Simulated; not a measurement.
# Ti4Zr2, a composed functional: a self-consistent calculation at fixed positions

Program: an electronic-structure code (development build), plane waves with its own PAW datasets. The cell is a known structure type with other elements put in, then strained and with its atoms displaced. It was generated, and needn't be a real material.

## Input

Lengths are in Å, energies in eV and positions fractional. Keys for the starting density, mixing and convergence are left out.

```yaml
crystal:
  lattice:
    - [0.140627, 3.657494, 3.705752]
    - [3.791992, 0.149276, 3.697103]
    - [3.831833, 3.688686, 0.109434]
  atoms:
    - { symbol: Ti, position: [0.617189, 0.605761, 0.639186] }
    - { symbol: Ti, position: [0.122299, 0.619769, 0.638121] }
    - { symbol: Ti, position: [0.603355, 0.64458, 0.143911] }
    - { symbol: Ti, position: [0.608203, 0.132077, 0.631845] }
    - { symbol: Zr, position: [0.016769, 0.985193, 0.004971] }
    - { symbol: Zr, position: [0.235844, 0.240127, 0.285829] }
kpoints:
  mp_grid: { grid: [4, 4, 4], shift: [0.5, 0.5, 0.5] }
magnetization:
  spin_polarized: false
scf:
  occupations: { method: fermi_dirac, width: 0.0568 }
  lower_state_search: "off"
hamiltonian:
  pseudopotentials: { kind: paw }
  xc: { exchange: rpbe, correlation: pbe }
basis:
  ecutwfc: 420
```

## Result

- Free energy: -18394.7101 eV per cell, -3065.7850 eV per atom (its zero depends on the PAW datasets)
- Energy extrapolated to zero smearing: -18394.6470 eV per cell
- Valence electrons: 72
- k-points at the start of the run: 32
- Spin: not polarised

Electrons near each atom are the smooth valence density's integral over a sphere (radii in Å: Ti 1.40, Zr 1.40). The spheres may overlap, only waves up to 11 Å⁻¹ are summed, and the values aren't ionic charges.

| Atom | Electrons |
|---|---|
| Ti 1 | 11.36 |
| Ti 2 | 11.43 |
| Ti 3 | 11.42 |
| Ti 4 | 11.44 |
| Zr 5 | 10.28 |
| Zr 6 | 10.28 |

Long-wave Fourier components of the smooth valence density, as its integral over the cell times exp(-iG·r), in electrons:

| h k l | d, Å | Re | Im |
|---|---|---|---|
| 1 1 1 | 4.381 | -5.48 | -3.81 |
| 0 0 1 | 4.209 | -5.97 | 5.30 |
| 1 0 0 | 4.165 | -5.74 | 2.01 |
| 0 1 0 | 4.147 | -4.65 | 4.93 |
| 0 1 1 | 3.737 | 2.78 | 1.43 |
| 1 1 0 | 3.644 | 0.71 | -1.09 |
| 1 0 1 | 3.594 | 0.61 | 0.01 |
| 1 1 2 | 2.656 | 10.1 | -1.26 |
| 1 2 1 | 2.644 | 10.1 | -2.44 |
| 2 1 1 | 2.600 | 9.89 | -0.38 |
| 1 0 -1 | 2.576 | 9.64 | 0.74 |
| 1 -1 0 | 2.530 | 9.29 | -0.46 |
| 0 1 -1 | 2.519 | 9.09 | 3.97 |
| 1 2 2 | 2.296 | 10.0 | -12.5 |

This state isn't known to be the ground state.
